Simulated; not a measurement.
# SC3AsNH6, a composed functional: a self-consistent calculation at fixed positions

Program: an electronic-structure code (development build), plane waves with its own PAW datasets. The system is an isolated atom, molecule or cluster in a periodic box.

## Input

Lengths are in Å, energies in eV and positions fractional. Keys for the starting density, mixing and convergence are left out.

```yaml
crystal:
  lattice:
    - [15.546042, 0.0, 0.0]
    - [0.0, 16.862542, 0.0]
    - [0.0, 0.0, 15.727454]
  atoms:
    - { symbol: S, position: [0.514134286, 0.340558269, 0.562874828] }
    - { symbol: C, position: [0.564545982, 0.402065439, 0.505823594] }
    - { symbol: C, position: [0.525138646, 0.480105268, 0.48182619] }
    - { symbol: As, position: [0.508184831, 0.559002939, 0.574802276] }
    - { symbol: C, position: [0.419607812, 0.61606083, 0.517408074] }
    - { symbol: "N", position: [0.499197358, 0.496481743, 0.407714028] }
    - { symbol: H, position: [0.630601911, 0.388432109, 0.479707758] }
    - { symbol: H, position: [0.456046026, 0.512599124, 0.634862824] }
    - { symbol: H, position: [0.440449979, 0.659441731, 0.466694151] }
    - { symbol: H, position: [0.369398089, 0.575839458, 0.491878327] }
    - { symbol: H, position: [0.386388564, 0.653713947, 0.56241643] }
    - { symbol: H, position: [0.506368226, 0.449048921, 0.365137176] }
kpoints:
  mp_grid: { grid: [1, 1, 1], shift: [0.0, 0.0, 0.0] }
magnetization:
  spin_polarized: false
scf:
  occupations: { method: fixed }
  lower_state_search: "off"
hamiltonian:
  pseudopotentials: { kind: paw }
  xc: { exchange: r2scan, correlation: pbe }
basis:
  ecutwfc: 500
```

## Result

- Free energy: -7004.0924 eV per cell, -583.6744 eV per atom (its zero depends on the PAW datasets)
- Valence electrons: 44
- k-points at the start of the run: 1
- Spin: not polarised

Electrons near each atom are the smooth valence density's integral over a sphere (radii in Å: S 1.32, C 1.06, As 1.40, N 1.02, H 0.66). The spheres may overlap, only waves up to 11 Å⁻¹ are summed, and the values aren't ionic charges.

| Atom | Electrons |
|---|---|
| S 1 | 5.71 |
| C 2 | 4.43 |
| C 3 | 4.72 |
| As 4 | 14.63 |
| C 5 | 4.47 |
| N 6 | 5.40 |
| H 7 | 0.83 |
| H 8 | 0.74 |
| H 9 | 0.83 |
| H 10 | 0.85 |
| H 11 | 0.89 |
| H 12 | 0.91 |

Long-wave Fourier components of the smooth valence density, as its integral over the cell times exp(-iG·r), in electrons:

| h k l | d, Å | Re | Im |
|---|---|---|---|
| 0 1 0 | 16.863 | -36.5 | 1.44 |
| 0 0 1 | 15.727 | -39.5 | 6.37 |
| 1 0 0 | 15.546 | -41.3 | 0.27 |
| 0 1 1 | 11.501 | 31.3 | -5.90 |
| 0 1 -1 | 11.501 | 33.8 | 3.36 |
| 1 1 0 | 11.430 | 38.3 | -1.63 |
| 1 -1 0 | 11.430 | 30.5 | 0.69 |
| 1 0 1 | 11.056 | 36.9 | -6.34 |
| 1 0 -1 | 11.056 | 36.8 | 5.83 |
| 1 1 1 | 9.246 | -33.3 | 6.16 |
| 1 1 -1 | 9.246 | -35.5 | -3.22 |
| 1 -1 1 | 9.246 | -28.0 | 3.65 |
| 1 -1 -1 | 9.246 | -25.6 | -4.74 |
| 0 2 0 | 8.431 | 19.8 | -5.09 |

This state isn't known to be the ground state.
